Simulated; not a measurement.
# Cl2Te2P2, a composed functional: a self-consistent calculation at fixed positions

Program: an electronic-structure code (development build), plane waves with its own PAW datasets. The cell is a known structure type with other elements put in, at an estimated volume. It was generated, and needn't be a real material.

## Input

Lengths are in Å, energies in eV and positions fractional. Keys for the starting density, mixing and convergence are left out.

```yaml
crystal:
  lattice:
    - [4.039319, 0.0, 0.0]
    - [0.0, 4.039319, 0.0]
    - [0.0, 0.0, 8.871889]
  atoms:
    - { symbol: Cl, position: [0.0, 0.5, 0.241] }
    - { symbol: Cl, position: [0.5, 0.0, 0.759] }
    - { symbol: Te, position: [0.0, 0.5, 0.62] }
    - { symbol: Te, position: [0.5, 0.0, 0.38] }
    - { symbol: P, position: [0.0, 0.0, 0.0] }
    - { symbol: P, position: [0.5, 0.5, 0.0] }
kpoints:
  mp_grid: { grid: [5, 5, 2], shift: [0.0, 0.0, 0.0] }
magnetization:
  spin_polarized: false
scf:
  occupations: { method: fermi_dirac }
  lower_state_search: "off"
hamiltonian:
  pseudopotentials: { kind: paw }
  xc: { exchange: b88, correlation: pbe }
basis:
  ecutwfc: 420
```

## Result

- Free energy: -17681.8719 eV per cell, -2946.9787 eV per atom (its zero depends on the PAW datasets)
- Energy extrapolated to zero smearing: -17681.7655 eV per cell
- Valence electrons: 56
- k-points at the start of the run: 12
- Spin: not polarised

Electrons near each atom are the smooth valence density's integral over a sphere (radii in Å: Cl 1.28, Te 1.40, P 1.39). The spheres may overlap, only waves up to 11 Å⁻¹ are summed, and the values aren't ionic charges.

| Atom | Electrons |
|---|---|
| Cl 1 | 6.10 |
| Cl 2 | 6.10 |
| Te 3 | 13.79 |
| Te 4 | 13.79 |
| P 5 | 3.87 |
| P 6 | 3.87 |

Long-wave Fourier components of the smooth valence density, as its integral over the cell times exp(-iG·r), in electrons:

| h k l | d, Å | Re | Im |
|---|---|---|---|
| 0 0 1 | 8.872 | -12.1 | 0.00 |
| 0 0 2 | 4.436 | -2.43 | 0.00 |
| 0 1 1 | 3.676 | 0.00 | -6.10 |
| 0 1 -1 | 3.676 | 0.00 | 6.10 |
| 1 0 1 | 3.676 | 0.00 | 6.10 |
| 1 0 -1 | 3.676 | 0.00 | -6.10 |
| 0 1 2 | 2.987 | 0.00 | 19.2 |
| 0 1 -2 | 2.987 | 0.00 | -19.2 |
| 1 0 2 | 2.987 | 0.00 | -19.2 |
| 1 0 -2 | 2.987 | 0.00 | 19.2 |
| 0 0 3 | 2.957 | 13.7 | 0.00 |
| 1 1 0 | 2.856 | -21.5 | 0.00 |
| 1 -1 0 | 2.856 | -21.5 | 0.00 |
| 1 1 1 | 2.719 | 14.5 | 0.00 |

This state isn't known to be the ground state.
